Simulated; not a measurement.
# S8W2Co2, r2SCAN: a self-consistent calculation at fixed positions

Program: an electronic-structure code (development build), plane waves with its own PAW datasets. The cell is a known structure type with other elements put in, at an estimated volume. It was generated, and needn't be a real material.

## Input

Lengths are in Å, energies in eV and positions fractional. Keys for the starting density, mixing and convergence are left out.

```yaml
crystal:
  lattice:
    - [5.651759, 0.0, 0.0]
    - [0.0, 6.954121, 0.0]
    - [-0.001057, 0.0, 6.032639]
  atoms:
    - { symbol: S, position: [0.26, 0.38, 0.3] }
    - { symbol: S, position: [0.74, 0.38, 0.2] }
    - { symbol: S, position: [0.74, 0.62, 0.7] }
    - { symbol: S, position: [0.26, 0.62, 0.8] }
    - { symbol: S, position: [0.22, 0.11, 0.96] }
    - { symbol: S, position: [0.78, 0.11, 0.54] }
    - { symbol: S, position: [0.78, 0.89, 0.04] }
    - { symbol: S, position: [0.22, 0.89, 0.46] }
    - { symbol: W, position: [0.0, 0.18, 0.25] }
    - { symbol: W, position: [0.0, 0.82, 0.75] }
    - { symbol: Co, position: [0.5, 0.653, 0.25] }
    - { symbol: Co, position: [0.5, 0.347, 0.75] }
kpoints:
  mp_grid: { grid: [3, 3, 3], shift: [0.5, 0.0, 0.0] }
magnetization:
  spin_polarized: false
scf:
  occupations: { method: fermi_dirac }
  lower_state_search: "off"
hamiltonian:
  pseudopotentials: { kind: paw }
  xc: r2scan
basis:
  ecutwfc: 500
```

## Result

- Free energy: -38300.0571 eV per cell, -3191.6714 eV per atom (its zero depends on the PAW datasets)
- Energy extrapolated to zero smearing: -38299.8884 eV per cell
- Valence electrons: 110
- k-points at the start of the run: 10
- Spin: not polarised

Electrons near each atom are the smooth valence density's integral over a sphere (radii in Å: S 1.32, W 1.40, Co 1.39). The spheres may overlap, only waves up to 11 Å⁻¹ are summed, and the values aren't ionic charges.

| Atom | Electrons |
|---|---|
| S 1 | 5.68 |
| S 2 | 5.68 |
| S 3 | 5.68 |
| S 4 | 5.68 |
| S 5 | 5.49 |
| S 6 | 5.49 |
| S 7 | 5.49 |
| S 8 | 5.49 |
| W 9 | 13.38 |
| W 10 | 13.38 |
| Co 11 | 16.18 |
| Co 12 | 16.18 |

Long-wave Fourier components of the smooth valence density, as its integral over the cell times exp(-iG·r), in electrons:

| h k l | d, Å | Re | Im |
|---|---|---|---|
| 0 1 0 | 6.954 | -6.84 | 0.00 |
| 1 0 0 | 5.652 | -5.54 | 0.00 |
| 0 1 1 | 4.557 | -2.75 | 0.00 |
| 0 1 -1 | 4.557 | 2.75 | 0.00 |
| 1 1 0 | 4.386 | 28.0 | 0.00 |
| 1 -1 0 | 4.386 | 28.0 | 0.00 |
| 1 1 -1 | 3.548 | 31.5 | 0.00 |
| 1 -1 -1 | 3.548 | -31.5 | 0.00 |
| 1 1 1 | 3.547 | -42.0 | 0.00 |
| 1 -1 1 | 3.547 | 42.0 | 0.00 |
| 0 2 0 | 3.477 | -16.9 | 0.00 |
| 0 0 2 | 3.016 | -39.0 | 0.00 |
| 0 2 1 | 3.013 | -22.4 | 0.00 |
| 0 2 -1 | 3.013 | 22.4 | 0.00 |

This state isn't known to be the ground state.
